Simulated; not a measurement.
# Ca2Pd6O8, r2SCAN: a self-consistent calculation at fixed positions

Program: an electronic-structure code (development build), plane waves with its own PAW datasets. The cell is a slab in vacuum. It was generated, and needn't be a real material.

## Input

Lengths are in Å, energies in eV and positions fractional. Keys for the starting density, mixing and convergence are left out.

```yaml
crystal:
  lattice:
    - [5.542659, 0.0, 0.0]
    - [0.161326, 5.62586, 0.0]
    - [0.0, 0.0, 21.32260818]
  atoms:
    - { symbol: Ca, position: [0.017767, 0.010553, 0.4007324] }
    - { symbol: Ca, position: [0.491868, 0.527712, 0.53029207] }
    - { symbol: Pd, position: [0.266119, 0.99827, 0.53734534] }
    - { symbol: Pd, position: [0.4684, 0.745958, 0.39863791] }
    - { symbol: Pd, position: [0.767724, 0.025164, 0.53424264] }
    - { symbol: Pd, position: [0.511223, 0.260783, 0.39951516] }
    - { symbol: Pd, position: [0.008482, 0.526139, 0.59658211] }
    - { symbol: Pd, position: [0.982575, 0.472508, 0.46785857] }
    - { symbol: O, position: [0.247288, 0.248461, 0.46881389] }
    - { symbol: O, position: [0.26088, 0.762846, 0.5958056] }
    - { symbol: O, position: [0.736103, 0.764151, 0.46387358] }
    - { symbol: O, position: [0.731202, 0.303182, 0.59372622] }
    - { symbol: O, position: [0.746322, 0.781556, 0.60136209] }
    - { symbol: O, position: [0.732928, 0.265305, 0.46391303] }
    - { symbol: O, position: [0.256038, 0.284412, 0.59508869] }
    - { symbol: O, position: [0.248252, 0.745481, 0.46737671] }
kpoints:
  mp_grid: { grid: [3, 3, 1], shift: [0.0, 0.0, 0.0] }
magnetization:
  spin_polarized: false
scf:
  occupations: { method: fermi_dirac }
  lower_state_search: "off"
hamiltonian:
  pseudopotentials: { kind: paw }
  xc: r2scan
efield:
  axis: 3
  dipole_correction: true
basis:
  ecutwfc: 500
```

## Result

- Free energy: -50095.0861 eV per cell, -3130.9429 eV per atom (its zero depends on the PAW datasets)
- Energy extrapolated to zero smearing: -50094.8617 eV per cell
- Valence electrons: 176
- k-points at the start of the run: 5
- Spin: not polarised

Electrons near each atom are the smooth valence density's integral over a sphere (radii in Å: Ca 1.40, Pd 1.40, O 0.95). The spheres may overlap, only waves up to 11 Å⁻¹ are summed, and the values aren't ionic charges.

| Atom | Electrons |
|---|---|
| Ca 1 | 8.50 |
| Ca 2 | 8.82 |
| Pd 3 | 17.83 |
| Pd 4 | 17.50 |
| Pd 5 | 17.56 |
| Pd 6 | 17.58 |
| Pd 7 | 17.70 |
| Pd 8 | 17.91 |
| O 9 | 5.77 |
| O 10 | 5.70 |
| O 11 | 5.67 |
| O 12 | 5.57 |
| O 13 | 5.54 |
| O 14 | 5.89 |
| O 15 | 5.60 |
| O 16 | 5.75 |

Long-wave Fourier components of the smooth valence density, as its integral over the cell times exp(-iG·r), in electrons:

| h k l | d, Å | Re | Im |
|---|---|---|---|
| 0 0 1 | 21.323 | -156 | -1.77 |
| 0 0 2 | 10.661 | 105 | 1.65 |
| 0 0 3 | 7.107 | -41.8 | 0.66 |
| 0 1 0 | 5.626 | -2.76 | -1.22 |
| 1 0 0 | 5.540 | -2.52 | -2.47 |
| 0 1 1 | 5.440 | -0.94 | -2.87 |
| 0 1 -1 | 5.440 | 3.64 | 6.35 |
| 1 0 1 | 5.362 | 0.12 | 19.1 |
| 1 0 -1 | 5.362 | 0.93 | -15.4 |
| 0 0 4 | 5.331 | -10.0 | -3.68 |
| 0 1 2 | 4.976 | 5.85 | 1.88 |
| 0 1 -2 | 4.976 | -1.39 | -7.87 |
| 1 0 2 | 4.916 | 4.57 | -26.1 |
| 1 0 -2 | 4.916 | 4.12 | 25.5 |

This state isn't known to be the ground state.
